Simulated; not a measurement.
# Y4Cr4N4Ce2H2Ge2Ru2, PBE: a self-consistent calculation at fixed positions

Program: an electronic-structure code (development build), plane waves with its own PAW datasets. The cell is a stack of two films. It was generated, and needn't be a real material.

## Input

Lengths are in Å, energies in eV and positions fractional. Keys for the starting density, mixing and convergence are left out.

```yaml
crystal:
  lattice:
    - [4.519724, 0.028415, 0.031938]
    - [-0.051431, -8.145793, 0.094901]
    - [0.071786, -0.117848, 10.031131]
  atoms:
    - { symbol: "Y", position: [0.069263, 0.789732, 0.131375] }
    - { symbol: "Y", position: [0.53844, 0.795091, 0.374741] }
    - { symbol: "Y", position: [0.022389, 0.43289, 0.366502] }
    - { symbol: "Y", position: [0.631128, 0.439653, 0.125399] }
    - { symbol: Cr, position: [0.046041, 0.028733, 0.400499] }
    - { symbol: Cr, position: [0.516182, 0.046392, 0.11297] }
    - { symbol: Cr, position: [0.089723, 0.193488, 0.106923] }
    - { symbol: Cr, position: [0.569615, 0.223317, 0.405913] }
    - { symbol: "N", position: [0.03946, 0.755334, 0.386464] }
    - { symbol: "N", position: [0.622304, 0.749716, 0.133882] }
    - { symbol: "N", position: [0.075814, 0.488782, 0.110983] }
    - { symbol: "N", position: [0.517725, 0.491566, 0.391777] }
    - { symbol: Ce, position: [0.926774, 0.22957, 0.66045] }
    - { symbol: Ce, position: [0.445126, 0.86535, 0.841169] }
    - { symbol: H, position: [0.000971, 0.017487, 0.864956] }
    - { symbol: H, position: [0.515467, 0.034981, 0.644126] }
    - { symbol: Ge, position: [0.012199, 0.670099, 0.634799] }
    - { symbol: Ge, position: [0.496828, 0.34519, 0.83708] }
    - { symbol: Ru, position: [0.498382, 0.548982, 0.664683] }
    - { symbol: Ru, position: [0.959647, 0.55855, 0.861174] }
kpoints:
  mp_grid: { grid: [4, 3, 2], shift: [0.0, 0.5, 0.0] }
magnetization:
  spin_polarized: false
scf:
  occupations: { method: fermi_dirac }
  lower_state_search: "off"
hamiltonian:
  pseudopotentials: { kind: paw }
  xc: pbe
basis:
  ecutwfc: 420
```

## Result

- Free energy: -63969.4538 eV per cell, -3198.4727 eV per atom (its zero depends on the PAW datasets)
- Energy extrapolated to zero smearing: -63968.9507 eV per cell
- Valence electrons: 206
- k-points at the start of the run: 14
- Spin: not polarised

Electrons near each atom are the smooth valence density's integral over a sphere (radii in Å: Y 1.40, Cr 1.40, N 1.02, Ce 1.40, H 0.66, Ge 1.40, Ru 1.40). The spheres may overlap, only waves up to 11 Å⁻¹ are summed, and the values aren't ionic charges.

| Atom | Electrons |
|---|---|
| Y 1 | 9.18 |
| Y 2 | 9.02 |
| Y 3 | 9.06 |
| Y 4 | 9.18 |
| Cr 5 | 13.05 |
| Cr 6 | 13.16 |
| Cr 7 | 13.09 |
| Cr 8 | 13.14 |
| N 9 | 4.75 |
| N 10 | 4.79 |
| N 11 | 4.78 |
| N 12 | 4.71 |
| Ce 13 | 9.31 |
| Ce 14 | 9.24 |
| H 15 | 0.59 |
| H 16 | 0.59 |
| Ge 17 | 13.05 |
| Ge 18 | 12.98 |
| Ru 19 | 15.10 |
| Ru 20 | 14.91 |

Long-wave Fourier components of the smooth valence density, as its integral over the cell times exp(-iG·r), in electrons:

| h k l | d, Å | Re | Im |
|---|---|---|---|
| 0 0 1 | 10.028 | -1.48 | -8.67 |
| 0 1 0 | 8.144 | -21.6 | -3.59 |
| 0 1 1 | 6.396 | -7.67 | -32.7 |
| 0 1 -1 | 6.250 | 10.7 | 26.1 |
| 0 0 2 | 5.014 | -10.0 | -0.93 |
| 1 0 0 | 4.519 | 0.54 | 3.06 |
| 0 1 2 | 4.315 | 19.2 | -5.99 |
| 0 1 -2 | 4.226 | 9.35 | -7.10 |
| 1 0 1 | 4.143 | -6.36 | -7.81 |
| 1 0 -1 | 4.098 | -2.70 | 0.35 |
| 0 2 0 | 4.072 | 1.03 | -12.2 |
| 1 -1 0 | 3.973 | -5.82 | -20.0 |
| 1 1 0 | 3.930 | 1.80 | 1.67 |
| 0 2 1 | 3.804 | 13.5 | 13.1 |

This state isn't known to be the ground state.
